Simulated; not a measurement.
# Ge2Ca4, PBE0: a self-consistent calculation at fixed positions

Program: an electronic-structure code (development build), plane waves with its own PAW datasets. The cell is strained, with displaced atoms. It was generated, and needn't be a real material.

## Input

Lengths are in Å, energies in eV and positions fractional. Keys for the starting density, mixing and convergence are left out.

```yaml
crystal:
  lattice:
    - [2.715922, 4.77766, -0.000138]
    - [-2.786061, 4.818155, -0.00587]
    - [0.007464, -0.004516, 7.184761]
  atoms:
    - { symbol: Ge, position: [0.364513, 0.32945, 0.284525] }
    - { symbol: Ge, position: [0.645373, 0.645709, 0.810119] }
    - { symbol: Ca, position: [0.940686, 0.071839, 0.957636] }
    - { symbol: Ca, position: [0.053206, 0.904741, 0.54482] }
    - { symbol: Ca, position: [0.379366, 0.324376, 0.825382] }
    - { symbol: Ca, position: [0.633935, 0.671541, 0.275057] }
kpoints:
  mp_grid: { grid: [2, 2, 2], shift: [0, 0, 0] }
magnetization:
  spin_polarized: false
scf:
  occupations: { method: fermi_dirac, width: 0.0228 }
hamiltonian:
  pseudopotentials: { kind: paw }
  xc: pbe0
basis:
  ecutwfc: 420
```

## Result

The hybrid ran on the mesh above. Its free energy and density were then corrected to a 4×4×3 mesh, by adding the change that a PBE run showed between the two meshes.

- Free energy: -15864.4720 eV per cell, -2644.0787 eV per atom (its zero depends on the PAW datasets)
- Valence electrons: 68
- k-points at the start of the run: 8
- Spin: not polarised

Electrons near each atom are the smooth valence density's integral over a sphere (radii in Å: Ge 1.40, Ca 1.40). The spheres may overlap, only waves up to 11 Å⁻¹ are summed, and the values aren't ionic charges.

| Atom | Electrons |
|---|---|
| Ge 1 | 12.70 |
| Ge 2 | 12.79 |
| Ca 3 | 8.42 |
| Ca 4 | 8.32 |
| Ca 5 | 8.43 |
| Ca 6 | 8.34 |

Long-wave Fourier components of the smooth valence density, as its integral over the cell times exp(-iG·r), in electrons:

| h k l | d, Å | Re | Im |
|---|---|---|---|
| 0 0 1 | 7.185 | 4.66 | 3.17 |
| 0 1 0 | 4.803 | -7.16 | -0.22 |
| 1 1 0 | 4.798 | 2.79 | 1.19 |
| 1 0 0 | 4.743 | -11.7 | 1.19 |
| 0 1 -1 | 3.998 | 5.14 | -7.29 |
| 1 1 -1 | 3.992 | -8.46 | -9.81 |
| 0 1 1 | 3.989 | -8.67 | -2.30 |
| 1 1 1 | 3.987 | 7.48 | 0.76 |
| 1 0 1 | 3.960 | -9.98 | 11.0 |
| 1 0 -1 | 3.956 | 4.92 | 2.39 |
| 0 0 2 | 3.592 | -16.4 | 18.7 |
| 0 1 -2 | 2.880 | 16.3 | 9.33 |
| 1 1 -2 | 2.877 | 15.4 | 6.05 |
| 1 1 2 | 2.874 | 17.1 | -3.53 |

This state isn't known to be the ground state.
